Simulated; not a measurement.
# Cu2F8Sr4O, BLYP: a self-consistent calculation at fixed positions

Program: an electronic-structure code (development build), plane waves with its own PAW datasets. The cell is a crystal's, with a point defect. It was generated, and needn't be a real material.

## Input

Lengths are in Å, energies in eV and positions fractional. Keys for the starting density, mixing and convergence are left out.

```yaml
crystal:
  lattice:
    - [3.632153, -0.003723, 0.005799]
    - [-0.010677, 10.386199, -0.001929]
    - [-0.261109, -0.000876, 6.186705]
  atoms:
    - { symbol: Cu, position: [0.004918, 0.999154, 0.006369] }
    - { symbol: Cu, position: [0.070949, 0.499595, 0.489572] }
    - { symbol: F, position: [0.570408, 0.4641, 0.293148] }
    - { symbol: F, position: [0.44593, 0.956955, 0.221684] }
    - { symbol: F, position: [0.407269, 0.549227, 0.717688] }
    - { symbol: F, position: [0.623743, 0.055676, 0.774447] }
    - { symbol: Sr, position: [0.479132, 0.17455, 0.43663] }
    - { symbol: Sr, position: [0.474895, 0.691328, 0.064037] }
    - { symbol: Sr, position: [0.485681, 0.820917, 0.584128] }
    - { symbol: Sr, position: [0.472046, 0.3017, 0.931468] }
    - { symbol: F, position: [0.026968, 0.194397, 0.12648] }
    - { symbol: F, position: [0.013891, 0.692587, 0.353299] }
    - { symbol: F, position: [0.011102, 0.804798, 0.875906] }
    - { symbol: F, position: [0.030487, 0.32433, 0.644807] }
    - { symbol: O, position: [0.040566, 0.037939, 0.634204] }
kpoints:
  mp_grid: { grid: [5, 2, 3], shift: [0.0, 0.5, 0.0] }
magnetization:
  spin_polarized: false
scf:
  occupations: { method: fermi_dirac }
  lower_state_search: "off"
hamiltonian:
  pseudopotentials: { kind: paw }
  xc: blyp
basis:
  ecutwfc: 420
```

## Result

- Free energy: -34562.7504 eV per cell, -2304.1834 eV per atom (its zero depends on the PAW datasets)
- Energy extrapolated to zero smearing: -34562.6952 eV per cell
- Valence electrons: 140
- k-points at the start of the run: 15
- Spin: not polarised

Electrons near each atom are the smooth valence density's integral over a sphere (radii in Å: Cu 1.40, F 0.96, Sr 1.40, O 0.95). The spheres may overlap, only waves up to 11 Å⁻¹ are summed, and the values aren't ionic charges.

| Atom | Electrons |
|---|---|
| Cu 1 | 18.43 |
| Cu 2 | 18.63 |
| F 3 | 6.66 |
| F 4 | 6.68 |
| F 5 | 6.70 |
| F 6 | 6.72 |
| Sr 7 | 8.09 |
| Sr 8 | 8.05 |
| Sr 9 | 8.00 |
| Sr 10 | 8.05 |
| F 11 | 6.74 |
| F 12 | 6.71 |
| F 13 | 6.74 |
| F 14 | 6.73 |
| O 15 | 5.54 |

Long-wave Fourier components of the smooth valence density, as its integral over the cell times exp(-iG·r), in electrons:

| h k l | d, Å | Re | Im |
|---|---|---|---|
| 0 1 0 | 10.386 | 6.74 | -1.08 |
| 0 0 1 | 6.187 | -3.30 | 3.57 |
| 0 1 -1 | 5.316 | 29.7 | -3.00 |
| 0 1 1 | 5.315 | 33.8 | 5.53 |
| 0 2 0 | 5.193 | 22.8 | -4.02 |
| 0 2 -1 | 3.978 | -2.51 | 0.39 |
| 0 2 1 | 3.977 | -12.7 | 1.94 |
| 1 0 0 | 3.629 | 16.0 | -13.4 |
| 0 3 0 | 3.462 | 2.11 | -4.52 |
| 1 -1 0 | 3.428 | 3.12 | 8.76 |
| 1 1 0 | 3.424 | 6.68 | 6.70 |
| 1 0 -1 | 3.187 | -0.20 | 3.88 |
| 0 0 2 | 3.094 | 17.7 | -4.02 |
| 1 0 1 | 3.076 | 0.29 | 9.07 |

This state isn't known to be the ground state.
